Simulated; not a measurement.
# Co2P2, PBE +U: a self-consistent calculation at fixed positions

Program: an electronic-structure code (development build), plane waves with its own PAW datasets. The cell is a known structure type with other elements put in, at an estimated volume. It was generated, and needn't be a real material.

## Input

Lengths are in Å, energies in eV and positions fractional. Keys for the starting density, mixing and convergence are left out.

```yaml
crystal:
  lattice:
    - [4.84266906, 2.42133453, 2.42133453]
    - [2.42133453, 4.84266906, 2.42133453]
    - [2.42133453, 2.42133453, 4.84266906]
  atoms:
    - { symbol: Co, position: [0.0, 0.0, 0.0], spin: 4.0 }
    - { symbol: Co, position: [0.5, 0.5, 0.5], spin: 4.0 }
    - { symbol: P, position: [0.25, 0.25, 0.25] }
    - { symbol: P, position: [0.75, 0.75, 0.75] }
kpoints:
  mp_grid: { grid: [6, 6, 6], shift: [0.0, 0.0, 0.0] }
magnetization:
  spin_polarized: true
scf:
  occupations: { method: fermi_dirac, width: 0.0562 }
hamiltonian:
  pseudopotentials: { kind: paw }
  xc: pbe
  hubbard:
    projectors: all-electron-ortho-atomic
    sites: [{ species: Co, l: d, u_eff: 3.01 }]
basis:
  ecutwfc: 420
```

## Result

- Free energy: -11759.6130 eV per cell, -2939.9032 eV per atom (its zero depends on the PAW datasets)
- Energy extrapolated to zero smearing: -11759.6030 eV per cell
- Valence electrons: 44
- k-points at the start of the run: 112 (the crystal's symmetry wasn't imposed)
- Spin: collinear
- Total spin moment of the cell: about 2.6 μB

Electrons near each atom are the smooth valence density's integral over a sphere (radii in Å: Co 1.39, P 1.39). The spheres may overlap, only waves up to 11 Å⁻¹ are summed, and the values aren't ionic charges. The spin moments are the program's own, from other spheres that don't overlap.

| Atom | Electrons | Spin moment, μB |
|---|---|---|
| Co 1 | 16.68 | 1.07 |
| Co 2 | 16.59 | 1.81 |
| P 3 | 4.61 | -0.13 |
| P 4 | 4.61 | -0.13 |

Long-wave Fourier components of the smooth valence density, as its integral over the cell times exp(-iG·r), in electrons:

| h k l | d, Å | Re | Im |
|---|---|---|---|
| 1 1 1 | 5.592 | 0.05 | 0.00 |
| 0 0 1 | 2.920 | 0.10 | 0.00 |
| 0 1 0 | 2.920 | 0.10 | 0.00 |
| 1 0 0 | 2.920 | 0.10 | 0.00 |
| 0 1 1 | 2.796 | 21.3 | 0.00 |
| 1 0 1 | 2.796 | 21.3 | 0.00 |
| 1 1 0 | 2.796 | 21.3 | 0.00 |
| 2 2 2 | 2.796 | 21.3 | 0.00 |
| 2 1 1 | 2.421 | 23.9 | 0.00 |
| 1 1 2 | 2.421 | 23.9 | 0.00 |
| 1 2 1 | 2.421 | 23.9 | 0.00 |
| 3 2 2 | 1.864 | -0.06 | 0.00 |
| 2 2 3 | 1.864 | -0.06 | 0.00 |
| 3 3 3 | 1.864 | -0.04 | 0.00 |

This state isn't known to be the ground state.
